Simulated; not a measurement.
# Zn4P8, a composed functional: a self-consistent calculation at fixed positions

Program: an electronic-structure code (development build), plane waves with its own PAW datasets. The cell is a known structure type with other elements put in, at an estimated volume. It was generated, and needn't be a real material.

## Input

Lengths are in Å, energies in eV and positions fractional. Keys for the starting density, mixing and convergence are left out.

```yaml
crystal:
  lattice:
    - [5.692593, 0.0, 0.0]
    - [0.0, 5.692593, 0.0]
    - [0.0, 0.0, 5.692593]
  atoms:
    - { symbol: Zn, position: [0.0, 0.0, 0.0] }
    - { symbol: Zn, position: [0.5, 0.0, 0.5] }
    - { symbol: Zn, position: [0.5, 0.5, 0.0] }
    - { symbol: Zn, position: [0.0, 0.5, 0.5] }
    - { symbol: P, position: [0.38, 0.38, 0.38] }
    - { symbol: P, position: [0.12, 0.62, 0.88] }
    - { symbol: P, position: [0.88, 0.12, 0.62] }
    - { symbol: P, position: [0.62, 0.88, 0.12] }
    - { symbol: P, position: [0.62, 0.62, 0.62] }
    - { symbol: P, position: [0.88, 0.38, 0.12] }
    - { symbol: P, position: [0.12, 0.88, 0.38] }
    - { symbol: P, position: [0.38, 0.12, 0.88] }
kpoints:
  mp_grid: { grid: [3, 3, 3], shift: [0.5, 0.5, 0.5] }
magnetization:
  spin_polarized: false
scf:
  occupations: { method: fermi_dirac }
  lower_state_search: "off"
hamiltonian:
  pseudopotentials: { kind: paw }
  xc: { exchange: r2scan, correlation: pbesol }
basis:
  ecutwfc: 500
```

## Result

- Free energy: -19412.2590 eV per cell, -1617.6883 eV per atom (its zero depends on the PAW datasets)
- Energy extrapolated to zero smearing: -19412.1960 eV per cell
- Valence electrons: 88
- k-points at the start of the run: 4
- Spin: not polarised

Electrons near each atom are the smooth valence density's integral over a sphere (radii in Å: Zn 1.40, P 1.39). The spheres may overlap, only waves up to 11 Å⁻¹ are summed, and the values aren't ionic charges.

| Atom | Electrons |
|---|---|
| Zn 1 | 11.92 |
| Zn 2 | 11.92 |
| Zn 3 | 11.92 |
| Zn 4 | 11.92 |
| P 5 | 4.56 |
| P 6 | 4.56 |
| P 7 | 4.56 |
| P 8 | 4.56 |
| P 9 | 4.56 |
| P 10 | 4.56 |
| P 11 | 4.56 |
| P 12 | 4.56 |

Long-wave Fourier components of the smooth valence density, as the integral over the cell of the density times exp(-iG·r), in electrons:

| h k l | d, Å | Re | Im |
|---|---|---|---|
| 1 1 1 | 3.287 | 29.0 | 0.00 |
| 1 1 -1 | 3.287 | 29.0 | 0.00 |
| 1 -1 1 | 3.287 | 29.0 | 0.00 |
| 1 -1 -1 | 3.287 | 29.0 | 0.00 |
| 0 0 2 | 2.846 | 33.6 | 0.00 |
| 0 2 0 | 2.846 | 33.6 | 0.00 |
| 2 0 0 | 2.846 | 33.6 | 0.00 |
| 0 2 1 | 2.546 | 6.18 | 0.00 |
| 0 2 -1 | 2.546 | -6.18 | 0.00 |
| 1 0 2 | 2.546 | 6.18 | 0.00 |
| 1 0 -2 | 2.546 | -6.18 | 0.00 |
| 2 1 0 | 2.546 | 6.18 | 0.00 |
| 2 -1 0 | 2.546 | -6.18 | 0.00 |
| 1 1 2 | 2.324 | -3.15 | 0.00 |

This state isn't known to be the ground state.
